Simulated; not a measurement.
# Fe2N8Cu5Zr, PBE: a self-consistent calculation at fixed positions

Program: an electronic-structure code (development build), plane waves with its own PAW datasets. The cell is a stack of two films. It was generated, and needn't be a real material.

## Input

Lengths are in Å, energies in eV and positions fractional. Keys for the starting density, mixing and convergence are left out.

```yaml
crystal:
  lattice:
    - [4.878299, -0.157343, -0.026721]
    - [2.516894, -4.251583, 0.003065]
    - [-0.048835, -0.033709, 8.992034]
  atoms:
    - { symbol: Fe, position: [0.62448, 0.234944, 0.440646] }
    - { symbol: Fe, position: [0.099955, 0.238575, 0.203082] }
    - { symbol: "N", position: [0.768349, 0.409113, 0.310193] }
    - { symbol: "N", position: [0.947375, 0.580235, 0.083239] }
    - { symbol: "N", position: [0.940414, 0.102027, 0.056763] }
    - { symbol: "N", position: [0.258985, 0.397605, 0.334021] }
    - { symbol: "N", position: [0.256597, 0.923311, 0.308038] }
    - { symbol: "N", position: [0.413028, 0.110935, 0.078087] }
    - { symbol: "N", position: [0.431146, 0.590554, 0.060591] }
    - { symbol: "N", position: [0.745703, 0.933428, 0.337773] }
    - { symbol: Cu, position: [0.104844, 0.479927, 0.892838] }
    - { symbol: Cu, position: [0.250585, 0.654026, 0.639108] }
    - { symbol: Cu, position: [0.766137, 0.639232, 0.642361] }
    - { symbol: Cu, position: [0.268692, 0.151964, 0.631639] }
    - { symbol: Cu, position: [0.452654, 0.800884, 0.839853] }
    - { symbol: Zr, position: [0.776531, 0.121185, 0.786477] }
kpoints:
  mp_grid: { grid: [5, 4, 2], shift: [0.0, 0.0, 0.0] }
magnetization:
  spin_polarized: false
scf:
  occupations: { method: fermi_dirac }
  lower_state_search: "off"
hamiltonian:
  pseudopotentials: { kind: paw }
  xc: pbe
basis:
  ecutwfc: 420
```

## Result

- Free energy: -49317.9681 eV per cell, -3082.3730 eV per atom (its zero depends on the PAW datasets)
- Energy extrapolated to zero smearing: -49317.8195 eV per cell
- Valence electrons: 179
- k-points at the start of the run: 22
- Spin: not polarised

Electrons near each atom are the smooth valence density's integral over a sphere (radii in Å: Fe 1.40, N 1.02, Cu 1.40, Zr 1.40). The spheres may overlap, only waves up to 11 Å⁻¹ are summed, and the values aren't ionic charges.

| Atom | Electrons |
|---|---|
| Fe 1 | 17.43 |
| Fe 2 | 19.35 |
| N 3 | 4.79 |
| N 4 | 4.62 |
| N 5 | 4.46 |
| N 6 | 4.69 |
| N 7 | 4.65 |
| N 8 | 4.53 |
| N 9 | 4.22 |
| N 10 | 4.72 |
| Cu 11 | 18.91 |
| Cu 12 | 18.83 |
| Cu 13 | 18.89 |
| Cu 14 | 18.79 |
| Cu 15 | 18.79 |
| Zr 16 | 9.92 |

Long-wave Fourier components of the smooth valence density, as its integral over the cell times exp(-iG·r), in electrons:

| h k l | d, Å | Re | Im |
|---|---|---|---|
| 0 0 1 | 8.991 | -9.98 | 34.0 |
| 0 0 2 | 4.496 | -19.8 | -12.4 |
| 1 1 0 | 4.304 | -21.7 | -12.6 |
| 0 1 0 | 4.168 | -13.4 | -7.38 |
| 1 0 0 | 4.117 | 0.00 | -22.6 |
| 1 1 -1 | 3.891 | -11.0 | -0.86 |
| 1 1 1 | 3.874 | -6.32 | -18.8 |
| 0 1 1 | 3.793 | -38.4 | -3.97 |
| 0 1 -1 | 3.770 | 30.3 | 15.7 |
| 1 0 -1 | 3.763 | 3.97 | 1.86 |
| 1 0 1 | 3.725 | 24.0 | -19.5 |
| 1 1 -2 | 3.118 | 20.8 | 10.7 |
| 1 1 2 | 3.100 | -9.13 | 32.6 |
| 0 1 2 | 3.069 | -2.69 | -3.27 |

This state isn't known to be the ground state.
